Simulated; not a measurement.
# In2Bi4S8Cl2, PBE: a self-consistent calculation at fixed positions

Program: an electronic-structure code (development build), plane waves with its own PAW datasets. The cell is a slab in vacuum. It was generated, and needn't be a real material.

## Input

Lengths are in Å, energies in eV and positions fractional. Keys for the starting density, mixing and convergence are left out.

```yaml
crystal:
  lattice:
    - [3.945515, 0.0, 0.0]
    - [1.95614, -11.133566, 0.0]
    - [0.0, 0.0, 16.852203]
  atoms:
    - { symbol: In, position: [0.703635, 0.239335, 0.291777] }
    - { symbol: In, position: [0.138897, 0.449422, 0.148037] }
    - { symbol: Bi, position: [0.979203, 0.634409, 0.379643] }
    - { symbol: Bi, position: [0.802062, 0.037745, 0.067988] }
    - { symbol: Bi, position: [0.262337, 0.952074, 0.389591] }
    - { symbol: Bi, position: [0.412111, 0.727032, 0.051475] }
    - { symbol: S, position: [0.241619, 0.224265, 0.181115] }
    - { symbol: S, position: [0.56389, 0.481817, 0.262051] }
    - { symbol: S, position: [0.346994, 0.778024, 0.296822] }
    - { symbol: S, position: [0.386891, 0.95912, 0.128491] }
    - { symbol: S, position: [0.942213, 0.807325, 0.509992] }
    - { symbol: S, position: [0.566711, 0.52527, 0.485247] }
    - { symbol: S, position: [0.89319, 0.022884, 0.293038] }
    - { symbol: S, position: [0.933014, 0.670096, 0.159168] }
    - { symbol: Cl, position: [0.215913, 0.292664, 0.389457] }
    - { symbol: Cl, position: [0.605953, 0.406828, 0.027649] }
kpoints:
  mp_grid: { grid: [5, 2, 1], shift: [0.5, 0.0, 0.0] }
magnetization:
  spin_polarized: false
scf:
  occupations: { method: fermi_dirac }
  lower_state_search: "off"
hamiltonian:
  pseudopotentials: { kind: paw }
  xc: pbe
basis:
  ecutwfc: 420
```

## Result

- Free energy: -70157.8032 eV per cell, -4384.8627 eV per atom (its zero depends on the PAW datasets)
- Energy extrapolated to zero smearing: -70157.6333 eV per cell
- Valence electrons: 148
- k-points at the start of the run: 6
- Spin: not polarised

Electrons near each atom are the smooth valence density's integral over a sphere (radii in Å: In 1.40, Bi 1.40, S 1.32, Cl 1.28). The spheres may overlap, only waves up to 11 Å⁻¹ are summed, and the values aren't ionic charges.

| Atom | Electrons |
|---|---|
| In 1 | 11.39 |
| In 2 | 11.33 |
| Bi 3 | 12.55 |
| Bi 4 | 12.93 |
| Bi 5 | 12.91 |
| Bi 6 | 12.62 |
| S 7 | 5.24 |
| S 8 | 5.21 |
| S 9 | 5.27 |
| S 10 | 5.47 |
| S 11 | 4.95 |
| S 12 | 4.94 |
| S 13 | 5.53 |
| S 14 | 5.17 |
| Cl 15 | 6.18 |
| Cl 16 | 6.13 |

Long-wave Fourier components of the smooth valence density, as its integral over the cell times exp(-iG·r), in electrons:

| h k l | d, Å | Re | Im |
|---|---|---|---|
| 0 0 1 | 16.852 | 5.17 | -89.7 |
| 0 1 0 | 11.134 | -1.53 | 10.2 |
| 0 1 1 | 9.289 | -2.40 | -3.87 |
| 0 1 -1 | 9.289 | 3.50 | -5.57 |
| 0 0 2 | 8.426 | 6.57 | -0.53 |
| 0 1 2 | 6.719 | 1.35 | 23.7 |
| 0 1 -2 | 6.719 | 4.06 | 15.9 |
| 0 0 3 | 5.617 | 15.3 | -37.0 |
| 0 2 0 | 5.567 | 5.64 | -0.68 |
| 0 2 1 | 5.286 | 1.95 | -2.58 |
| 0 2 -1 | 5.286 | 7.08 | 1.46 |
| 0 1 3 | 5.015 | 27.7 | -6.42 |
| 0 1 -3 | 5.015 | -4.91 | 8.26 |
| 0 2 2 | 4.645 | 9.24 | -5.96 |

This state isn't known to be the ground state.
